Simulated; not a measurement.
# Bi4FeS7Se, r2SCAN +U: a self-consistent calculation at fixed positions

Program: an electronic-structure code (development build), plane waves with its own PAW datasets. The cell is a crystal's, with a point defect. It was generated, and needn't be a real material.

## Input

Lengths are in Å, energies in eV and positions fractional. Keys for the starting density, mixing and convergence are left out.

```yaml
crystal:
  lattice:
    - [0.061632, 4.202511, 0.040478]
    - [6.652719, -2.002145, -0.217304]
    - [3.428729, -0.071211, -11.827296]
  atoms:
    - { symbol: Bi, position: [0.120545, 0.22302, 0.073715] }
    - { symbol: Bi, position: [0.926378, 0.769771, 0.915652] }
    - { symbol: Bi, position: [0.304287, 0.603864, 0.354251] }
    - { symbol: Bi, position: [0.70042, 0.306813, 0.674254] }
    - { symbol: Fe, position: [0.97304, 0.982031, 0.513145] }
    - { symbol: S, position: [0.953398, 0.929609, 0.306565] }
    - { symbol: S, position: [0.073598, 0.040094, 0.692381] }
    - { symbol: S, position: [0.26357, 0.534972, 0.831475] }
    - { symbol: S, position: [0.744091, 0.498448, 0.14225] }
    - { symbol: S, position: [0.318805, 0.708178, 0.560875] }
    - { symbol: S, position: [0.638455, 0.271933, 0.445325] }
    - { symbol: S, position: [0.456921, 0.970013, 0.026083] }
    - { symbol: Se, position: [0.445593, 0.918036, 0.725687] }
kpoints:
  mp_grid: { grid: [5, 3, 2], shift: [0.5, 0.0, 0.0] }
magnetization:
  spin_polarized: false
scf:
  occupations: { method: fermi_dirac }
  lower_state_search: "off"
hamiltonian:
  pseudopotentials: { kind: paw }
  xc: r2scan
  hubbard:
    projectors: all-electron-ortho-atomic
    sites: [{ species: Fe, l: d, u_eff: 4.92 }]
basis:
  ecutwfc: 500
```

## Result

- Free energy: -65943.5426 eV per cell, -5072.5802 eV per atom (its zero depends on the PAW datasets)
- Energy extrapolated to zero smearing: -65943.5293 eV per cell
- Valence electrons: 134
- k-points at the start of the run: 16
- Spin: not polarised

Electrons near each atom are the smooth valence density's integral over a sphere (radii in Å: Bi 1.40, Fe 1.40, S 1.32, Se 1.40). The spheres may overlap, only waves up to 11 Å⁻¹ are summed, and the values aren't ionic charges.

| Atom | Electrons |
|---|---|
| Bi 1 | 12.50 |
| Bi 2 | 12.59 |
| Bi 3 | 12.48 |
| Bi 4 | 12.74 |
| Fe 5 | 15.00 |
| S 6 | 5.15 |
| S 7 | 5.96 |
| S 8 | 5.21 |
| S 9 | 5.09 |
| S 10 | 5.19 |
| S 11 | 5.17 |
| S 12 | 5.20 |
| Se 13 | 15.76 |

Eigenvalues of the Hubbard occupation matrices (for one spin):

- Fe 5 3d: 0.10 0.18 0.99 0.99 1.00

Long-wave Fourier components of the smooth valence density, as its integral over the cell times exp(-iG·r), in electrons:

| h k l | d, Å | Re | Im |
|---|---|---|---|
| 0 0 1 | 11.719 | -10.7 | 18.5 |
| 0 1 1 | 6.488 | -10.8 | 15.3 |
| 0 1 0 | 6.362 | 18.7 | 7.50 |
| 0 0 2 | 5.860 | 4.70 | -6.41 |
| 0 1 2 | 5.173 | -20.4 | -14.5 |
| 0 1 -1 | 4.986 | -3.68 | -16.3 |
| 1 0 0 | 4.030 | 9.35 | -6.42 |
| 1 -1 0 | 3.949 | 0.68 | 1.76 |
| 0 0 3 | 3.906 | 12.7 | -16.2 |
| 0 1 3 | 3.906 | -21.2 | -7.42 |
| 1 0 1 | 3.905 | -2.20 | -11.3 |
| 1 -1 -1 | 3.879 | -4.80 | 10.8 |
| 0 1 -2 | 3.772 | 31.5 | 8.32 |
| 1 0 -1 | 3.724 | 9.85 | 6.67 |

This state isn't known to be the ground state.
